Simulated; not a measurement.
# H4Re4Ir4, a composed functional +U: a self-consistent calculation at fixed positions

Program: an electronic-structure code (development build), plane waves with its own PAW datasets. The cell is a known structure type with other elements put in, at an estimated volume. It was generated, and needn't be a real material.

## Input

Lengths are in Å, energies in eV and positions fractional. Keys for the starting density, mixing and convergence are left out.

```yaml
crystal:
  lattice:
    - [0.0, 4.425625, 3.340789]
    - [0.0, -4.425625, 3.340789]
    - [5.111847, 0.0, -3.340789]
  atoms:
    - { symbol: H, position: [0.698, 0.314, 0.966] }
    - { symbol: H, position: [0.348, 0.732, 0.034] }
    - { symbol: H, position: [0.482, 0.598, 0.534] }
    - { symbol: H, position: [0.064, 0.948, 0.466] }
    - { symbol: Re, position: [0.8667, 0.53984, 0.73014] }
    - { symbol: Re, position: [0.8097, 0.13656, 0.26986] }
    - { symbol: Re, position: [0.88656, 0.0597, 0.76986] }
    - { symbol: Re, position: [0.28984, 0.1167, 0.23014] }
    - { symbol: Ir, position: [0.64864, 0.6168, 0.26544] }
    - { symbol: Ir, position: [0.35136, 0.3832, 0.73456] }
    - { symbol: Ir, position: [0.1332, 0.60136, 0.23456] }
    - { symbol: Ir, position: [0.3668, 0.89864, 0.76544] }
kpoints:
  mp_grid: { grid: [4, 4, 4], shift: [0.0, 0.0, 0.5] }
magnetization:
  spin_polarized: false
scf:
  occupations: { method: fermi_dirac, width: 0.0436 }
  lower_state_search: "off"
hamiltonian:
  pseudopotentials: { kind: paw }
  xc:
    exchange: { pbe: { weight: 1.0, kappa: 0.62, mu: 0.1716 } }
    correlation: pbe
  hubbard:
    projectors: all-electron-ortho-atomic
    sites:
      - { species: Ir, l: d, u_eff: 1.65 }
      - { species: Re, l: d, u_eff: 1.68 }
basis:
  ecutwfc: 420
```

## Result

- Free energy: -90633.8623 eV per cell, -7552.8219 eV per atom (its zero depends on the PAW datasets)
- Energy extrapolated to zero smearing: -90633.8405 eV per cell
- Valence electrons: 132
- k-points at the start of the run: 15
- Spin: not polarised

Electrons near each atom are the smooth valence density's integral over a sphere (radii in Å: H 0.66, Re 1.40, Ir 1.40). The spheres may overlap, only waves up to 11 Å⁻¹ are summed, and the values aren't ionic charges.

| Atom | Electrons |
|---|---|
| H 1 | 0.54 |
| H 2 | 0.54 |
| H 3 | 0.54 |
| H 4 | 0.54 |
| Re 5 | 13.42 |
| Re 6 | 13.42 |
| Re 7 | 13.42 |
| Re 8 | 13.42 |
| Ir 9 | 15.95 |
| Ir 10 | 15.95 |
| Ir 11 | 15.95 |
| Ir 12 | 15.95 |

Eigenvalues of the Hubbard occupation matrices (for one spin):

- Re 5 5d: 0.51 0.57 0.59 0.62 0.66
- Re 6 5d: 0.51 0.57 0.59 0.62 0.66
- Re 7 5d: 0.51 0.57 0.59 0.62 0.66
- Re 8 5d: 0.51 0.57 0.59 0.62 0.66
- Ir 9 5d: 0.75 0.77 0.79 0.83 0.86
- Ir 10 5d: 0.75 0.77 0.79 0.83 0.86
- Ir 11 5d: 0.75 0.77 0.79 0.83 0.86
- Ir 12 5d: 0.75 0.77 0.79 0.83 0.86

Long-wave Fourier components of the smooth valence density, as its integral over the cell times exp(-iG·r), in electrons:

| h k l | d, Å | Re | Im |
|---|---|---|---|
| 0 1 0 | 4.728 | -4.73 | -0.95 |
| 0 1 -1 | 4.728 | 0.95 | -4.73 |
| 1 0 0 | 4.728 | 0.95 | -4.73 |
| 1 0 -1 | 4.728 | -4.73 | -0.95 |
| 1 -1 1 | 3.346 | -3.80 | 0.00 |
| 1 -1 -1 | 3.346 | -3.80 | 0.00 |
| 0 1 1 | 2.872 | 5.82 | 4.06 |
| 0 1 -2 | 2.872 | 4.06 | -5.82 |
| 1 0 1 | 2.872 | 4.06 | -5.82 |
| 1 0 -2 | 2.872 | 5.82 | 4.06 |
| 1 1 0 | 2.796 | 0.05 | -4.01 |
| 1 1 -2 | 2.796 | 0.05 | -4.01 |
| 0 2 -1 | 2.666 | 38.7 | -11.4 |
| 2 0 -1 | 2.666 | 38.7 | -11.4 |

This state isn't known to be the ground state.
